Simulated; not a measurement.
# Co2Cl4, PBE +U: a self-consistent calculation at fixed positions

Program: an electronic-structure code (development build), plane waves with its own PAW datasets. The cell is a known structure type with other elements put in, at an estimated volume. It was generated, and needn't be a real material.

## Input

Lengths are in Å, energies in eV and positions fractional. Keys for the starting density, mixing and convergence are left out.

```yaml
crystal:
  lattice:
    - [5.80695198, 0.0, 0.0]
    - [0.0, 5.80695198, 0.0]
    - [0.0, 0.0, 3.81720962]
  atoms:
    - { symbol: Co, position: [0.0, 0.0, 0.0], spin: 3.0 }
    - { symbol: Co, position: [0.5, 0.5, 0.5], spin: -3.0 }
    - { symbol: Cl, position: [0.304, 0.304, 0.0] }
    - { symbol: Cl, position: [0.696, 0.696, 0.0] }
    - { symbol: Cl, position: [0.804, 0.196, 0.5] }
    - { symbol: Cl, position: [0.196, 0.804, 0.5] }
kpoints:
  mp_grid: { grid: [3, 3, 5], shift: [0.5, 0.5, 0.0] }
magnetization:
  spin_polarized: true
scf:
  occupations: { method: fermi_dirac, width: 0.0773 }
hamiltonian:
  pseudopotentials: { kind: paw }
  xc: pbe
  hubbard:
    projectors: all-electron-ortho-atomic
    sites: [{ species: Co, l: d, u_eff: 5.81 }]
basis:
  ecutwfc: 420
```

## Result

- Free energy: -14571.3683 eV per cell, -2428.5614 eV per atom (its zero depends on the PAW datasets)
- Energy extrapolated to zero smearing: -14571.3683 eV per cell
- Valence electrons: 62
- k-points at the start of the run: 12
- Spin: collinear
- Total spin moment of the cell: about 0.0 μB

Electrons near each atom are the smooth valence density's integral over a sphere (radii in Å: Co 1.39, Cl 1.28). The spheres may overlap, only waves up to 11 Å⁻¹ are summed, and the values aren't ionic charges. The spin moments are the program's own, from other spheres that don't overlap.

| Atom | Electrons | Spin moment, μB |
|---|---|---|
| Co 1 | 15.90 | 2.71 |
| Co 2 | 15.90 | -2.71 |
| Cl 3 | 6.26 | -0.02 |
| Cl 4 | 6.26 | -0.02 |
| Cl 5 | 6.26 | 0.02 |
| Cl 6 | 6.26 | 0.02 |

Long-wave Fourier components of the smooth valence density, as its integral over the cell times exp(-iG·r), in electrons:

| h k l | d, Å | Re | Im |
|---|---|---|---|
| 1 1 0 | 4.106 | 30.0 | 0.00 |
| 1 -1 0 | 4.106 | 30.0 | 0.00 |
| 0 1 1 | 3.190 | 20.3 | 0.00 |
| 0 1 -1 | 3.190 | 20.3 | 0.00 |
| 1 0 1 | 3.190 | 20.3 | 0.00 |
| 1 0 -1 | 3.190 | 20.3 | 0.00 |
| 0 2 0 | 2.904 | 14.0 | 0.00 |
| 2 0 0 | 2.904 | 14.0 | 0.00 |
| 1 1 1 | 2.796 | -11.2 | 0.00 |
| 1 1 -1 | 2.796 | -11.2 | 0.00 |
| 1 -1 1 | 2.796 | 11.2 | 0.00 |
| 1 -1 -1 | 2.796 | 11.2 | 0.00 |
| 1 2 0 | 2.597 | 6.58 | 0.00 |
| 1 -2 0 | 2.597 | -6.58 | 0.00 |

This state isn't known to be the ground state.
